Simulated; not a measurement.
# Pb2Cd2Br2Sr4, r2SCAN: a self-consistent calculation at fixed positions

Program: an electronic-structure code (development build), plane waves with its own PAW datasets. The cell is a known structure type with other elements put in, at an estimated volume. It was generated, and needn't be a real material.

## Input

Lengths are in Å, energies in eV and positions fractional. Keys for the starting density, mixing and convergence are left out.

```yaml
crystal:
  lattice:
    - [0.0, 4.175181, 0.0]
    - [6.752408, -2.08759, 0.0]
    - [0.186249, 0.0, -9.972074]
  atoms:
    - { symbol: Pb, position: [0.28313, 0.56626, 0.30409] }
    - { symbol: Pb, position: [0.71687, 0.43374, 0.69591] }
    - { symbol: Cd, position: [0.0, 0.0, 0.5] }
    - { symbol: Cd, position: [0.0, 0.0, 0.0] }
    - { symbol: Br, position: [0.63792, 0.27584, 0.0724] }
    - { symbol: Br, position: [0.36208, 0.72416, 0.9276] }
    - { symbol: Sr, position: [0.9196, 0.8392, 0.2559] }
    - { symbol: Sr, position: [0.0804, 0.1608, 0.7441] }
    - { symbol: Sr, position: [0.3567, 0.7134, 0.5534] }
    - { symbol: Sr, position: [0.6433, 0.2866, 0.4466] }
kpoints:
  mp_grid: { grid: [5, 3, 2], shift: [0.0, 0.0, 0.0] }
magnetization:
  spin_polarized: false
scf:
  occupations: { method: fermi_dirac }
  lower_state_search: "off"
hamiltonian:
  pseudopotentials: { kind: paw }
  xc: r2scan
basis:
  ecutwfc: 500
```

## Result

- Free energy: -60179.8870 eV per cell, -6017.9887 eV per atom (its zero depends on the PAW datasets)
- Energy extrapolated to zero smearing: -60179.7747 eV per cell
- Valence electrons: 122
- k-points at the start of the run: 16
- Spin: not polarised

Electrons near each atom are the smooth valence density's integral over a sphere (radii in Å: Pb 1.40, Cd 1.40, Br 1.40, Sr 1.40). The spheres may overlap, only waves up to 11 Å⁻¹ are summed, and the values aren't ionic charges.

| Atom | Electrons |
|---|---|
| Pb 1 | 12.38 |
| Pb 2 | 12.38 |
| Cd 3 | 19.11 |
| Cd 4 | 18.81 |
| Br 5 | 6.03 |
| Br 6 | 6.03 |
| Sr 7 | 8.32 |
| Sr 8 | 8.32 |
| Sr 9 | 8.30 |
| Sr 10 | 8.30 |

Long-wave Fourier components of the smooth valence density, as its integral over the cell times exp(-iG·r), in electrons:

| h k l | d, Å | Re | Im |
|---|---|---|---|
| 0 0 1 | 9.972 | -15.1 | 0.00 |
| 0 1 0 | 6.751 | 17.1 | 0.00 |
| 0 1 1 | 5.640 | 20.5 | 0.00 |
| 0 1 -1 | 5.543 | -3.71 | 0.00 |
| 0 0 2 | 4.986 | 20.5 | 0.00 |
| 0 1 2 | 4.047 | 30.7 | 0.00 |
| 1 0 0 | 3.989 | 24.9 | 0.00 |
| 1 -1 0 | 3.989 | 24.9 | 0.00 |
| 0 1 -2 | 3.975 | 40.7 | 0.00 |
| 1 -1 -1 | 3.711 | -2.67 | 0.00 |
| 1 0 1 | 3.711 | -2.67 | 0.00 |
| 1 0 -1 | 3.696 | 8.70 | 0.00 |
| 1 -1 1 | 3.696 | 8.70 | 0.00 |
| 0 2 0 | 3.376 | 19.6 | 0.00 |

This state isn't known to be the ground state.
